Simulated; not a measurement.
# I3GaCu, PBEsol: a self-consistent calculation at fixed positions

Program: an electronic-structure code (development build), plane waves with its own PAW datasets. The cell is a crystal's, with a point defect. It was generated, and needn't be a real material.

## Input

Lengths are in Å, energies in eV and positions fractional. Keys for the starting density, mixing and convergence are left out.

```yaml
crystal:
  lattice:
    - [0.046155, 6.235111, -0.014314]
    - [6.205785, 0.046155, -0.021697]
    - [3.146341, 3.154072, -5.882648]
  atoms:
    - { symbol: I, position: [0.647508, 0.629122, 0.222672] }
    - { symbol: I, position: [0.130364, 0.150574, 0.235159] }
    - { symbol: I, position: [0.88036, 0.351713, 0.752806] }
    - { symbol: Ga, position: [0.74183, 0.260509, 0.475181] }
    - { symbol: Cu, position: [0.495866, 0.494184, 0.007842] }
kpoints:
  mp_grid: { grid: [4, 4, 3], shift: [0.0, 0.5, 0.0] }
magnetization:
  spin_polarized: false
scf:
  occupations: { method: gaussian, width: 0.2041 }
  lower_state_search: "off"
hamiltonian:
  pseudopotentials: { kind: paw }
  xc: pbesol
basis:
  ecutwfc: 420
```

## Result

- Free energy: -32628.5772 eV per cell, -6525.7154 eV per atom (its zero depends on the PAW datasets)
- Energy extrapolated to zero smearing: -32628.5231 eV per cell
- Valence electrons: 83
- k-points at the start of the run: 24
- Spin: not polarised

Electrons near each atom are the smooth valence density's integral over a sphere (radii in Å: I 1.40, Ga 1.40, Cu 1.40). The spheres may overlap, only waves up to 11 Å⁻¹ are summed, and the values aren't ionic charges.

| Atom | Electrons |
|---|---|
| I 1 | 15.14 |
| I 2 | 15.13 |
| I 3 | 15.04 |
| Ga 4 | 11.88 |
| Cu 5 | 18.31 |

Long-wave Fourier components of the smooth valence density, as its integral over the cell times exp(-iG·r), in electrons:

| h k l | d, Å | Re | Im |
|---|---|---|---|
| 0 0 1 | 5.864 | 10.2 | -16.9 |
| 1 0 1 | 5.516 | -24.3 | -0.25 |
| 0 1 1 | 5.501 | -9.24 | 4.80 |
| 1 0 0 | 5.495 | -6.23 | 21.5 |
| 0 1 0 | 5.469 | -28.0 | -24.6 |
| 1 1 1 | 4.431 | -7.03 | 1.24 |
| 1 -1 0 | 4.366 | 19.0 | 0.99 |
| 1 1 2 | 3.549 | 22.1 | 36.6 |
| 1 1 0 | 3.522 | 22.4 | -32.9 |
| 1 -1 -1 | 3.505 | 29.8 | 33.8 |
| 1 -1 1 | 3.499 | 25.8 | -32.1 |
| 1 0 2 | 3.319 | -26.4 | 3.16 |
| 0 1 2 | 3.318 | -4.14 | 2.99 |
| 1 0 -1 | 3.306 | -9.46 | -16.6 |

This state isn't known to be the ground state.
